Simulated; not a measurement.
# CrF6MgTe, a composed functional: a self-consistent calculation at fixed positions

Program: an electronic-structure code (development build), plane waves with its own PAW datasets. The cell is a crystal's, with a point defect. It was generated, and needn't be a real material.

## Input

Lengths are in Å, energies in eV and positions fractional. Keys for the starting density, mixing and convergence are left out.

```yaml
crystal:
  lattice:
    - [5.790958, 0.128085, 0.032018]
    - [-2.784554, 4.822331, 0.002778]
    - [-0.046398, -3.23891, 4.813341]
  atoms:
    - { symbol: Cr, position: [0.00925, 0.988032, 0.989702] }
    - { symbol: F, position: [0.237646, 0.895366, 0.760851] }
    - { symbol: F, position: [0.862337, 0.090946, 0.745004] }
    - { symbol: F, position: [0.654698, 0.529276, 0.763956] }
    - { symbol: F, position: [0.743928, 0.096496, 0.22324] }
    - { symbol: F, position: [0.143321, 0.895887, 0.241856] }
    - { symbol: F, position: [0.351629, 0.469896, 0.227479] }
    - { symbol: Mg, position: [0.461304, 0.974214, 0.498603] }
    - { symbol: Te, position: [0.190808, 0.521993, 0.814534] }
kpoints:
  mp_grid: { grid: [4, 5, 4], shift: [0.5, 0.5, 0.5] }
magnetization:
  spin_polarized: false
scf:
  occupations: { method: fermi_dirac, width: 0.0399 }
  lower_state_search: "off"
hamiltonian:
  pseudopotentials: { kind: paw }
  xc: { exchange: r2scan, correlation: pbe }
basis:
  ecutwfc: 500
```

## Result

- Free energy: -17161.8421 eV per cell, -1906.8713 eV per atom (its zero depends on the PAW datasets)
- Energy extrapolated to zero smearing: -17161.8281 eV per cell
- Valence electrons: 82
- k-points at the start of the run: 40
- Spin: not polarised

Electrons near each atom are the smooth valence density's integral over a sphere (radii in Å: Cr 1.40, F 0.96, Mg 1.40, Te 1.40). The spheres may overlap, only waves up to 11 Å⁻¹ are summed, and the values aren't ionic charges.

| Atom | Electrons |
|---|---|
| Cr 1 | 13.36 |
| F 2 | 6.81 |
| F 3 | 6.77 |
| F 4 | 6.72 |
| F 5 | 6.68 |
| F 6 | 6.75 |
| F 7 | 6.72 |
| Mg 8 | 8.82 |
| Te 9 | 13.95 |

Long-wave Fourier components of the smooth valence density, as its integral over the cell times exp(-iG·r), in electrons:

| h k l | d, Å | Re | Im |
|---|---|---|---|
| 0 0 1 | 4.825 | 11.2 | 11.8 |
| 1 0 0 | 4.813 | 8.92 | -14.1 |
| 1 -1 0 | 4.619 | 0.06 | 7.99 |
| 0 1 -1 | 4.616 | 2.51 | 10.7 |
| 1 0 -1 | 4.131 | 16.6 | -8.67 |
| 0 1 0 | 4.062 | 14.7 | 4.26 |
| 1 -1 1 | 4.059 | 13.6 | -0.17 |
| 1 0 1 | 2.966 | 17.8 | 2.50 |
| 1 -1 -1 | 2.900 | 15.8 | 5.13 |
| 0 1 -2 | 2.897 | 17.8 | 6.32 |
| 2 -1 0 | 2.893 | 6.05 | 7.13 |
| 1 1 -1 | 2.893 | 8.82 | 7.93 |
| 1 -2 1 | 2.784 | 10.4 | 1.08 |
| 1 0 -2 | 2.501 | -6.51 | -0.04 |

This state isn't known to be the ground state.
